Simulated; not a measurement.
# S6Tl4Sn2, PBE: a self-consistent calculation at fixed positions

Program: an electronic-structure code (development build), plane waves with its own PAW datasets. The cell is disordered. It was generated, and needn't be a real material.

## Input

Lengths are in Å, energies in eV and positions fractional. Keys for the starting density, mixing and convergence are left out.

```yaml
crystal:
  lattice:
    - [7.812327, -0.290876, -0.76518]
    - [-1.123348, 6.50477, 0.138334]
    - [-0.671306, 0.410168, 6.729795]
  atoms:
    - { symbol: S, position: [0.398073, 0.824693, 0.629564] }
    - { symbol: S, position: [0.396176, 0.555255, 0.114143] }
    - { symbol: Tl, position: [0.703868, 0.270009, 0.457671] }
    - { symbol: Tl, position: [0.099445, 0.54871, 0.350586] }
    - { symbol: Tl, position: [0.418516, 0.364522, 0.72719] }
    - { symbol: Tl, position: [0.038447, 0.443406, 0.82932] }
    - { symbol: Sn, position: [0.841291, 0.978439, 0.988609] }
    - { symbol: Sn, position: [0.696845, 0.773038, 0.418764] }
    - { symbol: S, position: [0.747192, 0.496334, 0.049238] }
    - { symbol: S, position: [0.461251, 0.981521, 0.016774] }
    - { symbol: S, position: [0.214137, 0.111232, 0.36797] }
    - { symbol: S, position: [0.130923, 0.973438, 0.753388] }
kpoints:
  mp_grid: { grid: [3, 3, 3], shift: [0.5, 0.0, 0.5] }
magnetization:
  spin_polarized: false
scf:
  occupations: { method: gaussian, width: 0.0181 }
  lower_state_search: "off"
hamiltonian:
  pseudopotentials: { kind: paw }
  xc: pbe
basis:
  ecutwfc: 420
```

## Result

- Free energy: -63234.0456 eV per cell, -5269.5038 eV per atom (its zero depends on the PAW datasets)
- Energy extrapolated to zero smearing: -63234.0452 eV per cell
- Valence electrons: 116
- k-points at the start of the run: 14
- Spin: not polarised

Electrons near each atom are the smooth valence density's integral over a sphere (radii in Å: S 1.32, Tl 1.40, Sn 1.40). The spheres may overlap, only waves up to 11 Å⁻¹ are summed, and the values aren't ionic charges.

| Atom | Electrons |
|---|---|
| S 1 | 4.98 |
| S 2 | 4.99 |
| Tl 3 | 11.16 |
| Tl 4 | 11.16 |
| Tl 5 | 11.18 |
| Tl 6 | 11.18 |
| Sn 7 | 11.91 |
| Sn 8 | 11.94 |
| S 9 | 5.07 |
| S 10 | 4.91 |
| S 11 | 4.91 |
| S 12 | 4.98 |

Long-wave Fourier components of the smooth valence density, as its integral over the cell times exp(-iG·r), in electrons:

| h k l | d, Å | Re | Im |
|---|---|---|---|
| 1 0 0 | 7.555 | 0.98 | 6.78 |
| 0 0 1 | 6.631 | -5.13 | 3.38 |
| 0 1 0 | 6.447 | -9.61 | -1.96 |
| 1 0 -1 | 5.505 | -3.10 | 1.10 |
| 1 -1 0 | 5.452 | -0.58 | 9.32 |
| 0 1 1 | 4.764 | 16.7 | 0.07 |
| 1 -1 -1 | 4.644 | 2.46 | 3.56 |
| 1 0 1 | 4.587 | 17.7 | -1.36 |
| 1 1 0 | 4.494 | -7.28 | 10.2 |
| 0 1 -1 | 4.492 | -4.39 | -0.26 |
| 1 -1 1 | 3.881 | 7.45 | 9.82 |
| 1 1 -1 | 3.842 | 4.25 | 0.08 |
| 2 0 0 | 3.778 | -5.81 | -3.30 |
| 1 1 1 | 3.609 | 1.86 | 7.25 |

This state isn't known to be the ground state.
